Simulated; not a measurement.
# Ge2O6Li4, PBE: a self-consistent calculation at fixed positions

Program: an electronic-structure code (development build), plane waves with its own PAW datasets. The cell is strained, with displaced atoms. It was generated, and needn't be a real material.

## Input

Lengths are in Å, energies in eV and positions fractional. Keys for the starting density, mixing and convergence are left out.

```yaml
crystal:
  lattice:
    - [-0.077989, 5.230115, 0.068637]
    - [5.206504, -2.683599, -0.054074]
    - [0.019862, -0.060647, -5.031882]
  atoms:
    - { symbol: Ge, position: [0.187196, 0.018123, 0.497065] }
    - { symbol: Ge, position: [0.852715, 0.990498, 0.008304] }
    - { symbol: O, position: [0.134775, 0.013319, 0.141755] }
    - { symbol: O, position: [0.868083, 0.03644, 0.637414] }
    - { symbol: Li, position: [0.548602, 0.388065, 0.958322] }
    - { symbol: Li, position: [0.452653, 0.608395, 0.489241] }
    - { symbol: Li, position: [0.152855, 0.636967, 0.996722] }
    - { symbol: Li, position: [0.805844, 0.337681, 0.47523] }
    - { symbol: O, position: [0.432821, 0.301688, 0.54115] }
    - { symbol: O, position: [0.528412, 0.694015, 0.077409] }
    - { symbol: O, position: [0.179001, 0.694743, 0.600916] }
    - { symbol: O, position: [0.804933, 0.266727, 0.092427] }
kpoints:
  mp_grid: { grid: [4, 4, 4], shift: [0.5, 0.0, 0.5] }
magnetization:
  spin_polarized: false
scf:
  occupations: { method: fermi_dirac }
  lower_state_search: "off"
hamiltonian:
  pseudopotentials: { kind: paw }
  xc: pbe
basis:
  ecutwfc: 420
```

## Result

- Free energy: -12818.9819 eV per cell, -1068.2485 eV per atom (its zero depends on the PAW datasets)
- Energy extrapolated to zero smearing: -12818.9819 eV per cell
- Valence electrons: 76
- k-points at the start of the run: 32
- Spin: not polarised

Electrons near each atom are the smooth valence density's integral over a sphere (radii in Å: Ge 1.40, O 0.95, Li 1.40). The spheres may overlap, only waves up to 11 Å⁻¹ are summed, and the values aren't ionic charges.

| Atom | Electrons |
|---|---|
| Ge 1 | 14.98 |
| Ge 2 | 15.30 |
| O 3 | 6.02 |
| O 4 | 5.71 |
| Li 5 | 3.29 |
| Li 6 | 3.83 |
| Li 7 | 3.31 |
| Li 8 | 3.38 |
| O 9 | 5.97 |
| O 10 | 5.71 |
| O 11 | 5.62 |
| O 12 | 5.71 |

Long-wave Fourier components of the smooth valence density, as the integral over the cell of the density times exp(-iG·r), in electrons:

| h k l | d, Å | Re | Im |
|---|---|---|---|
| 0 1 0 | 5.166 | 21.7 | -2.98 |
| 0 0 1 | 5.031 | -0.45 | -1.74 |
| 1 -1 0 | 4.718 | 13.1 | 1.03 |
| 1 0 0 | 4.613 | 9.94 | -2.18 |
| 0 1 1 | 3.617 | -0.70 | 2.42 |
| 0 1 -1 | 3.591 | 2.26 | 5.11 |
| 1 -1 -1 | 3.487 | 2.30 | 19.3 |
| 1 0 -1 | 3.432 | 1.37 | 20.1 |
| 1 -1 1 | 3.398 | -0.26 | 16.1 |
| 1 0 1 | 3.368 | 3.25 | 21.1 |
| 1 -2 0 | 2.914 | 25.2 | 0.88 |
| 1 1 0 | 2.840 | 26.2 | -0.63 |
| 2 -1 0 | 2.614 | -21.7 | -0.20 |
| 0 2 0 | 2.583 | 10.7 | -5.36 |

This state isn't known to be the ground state.
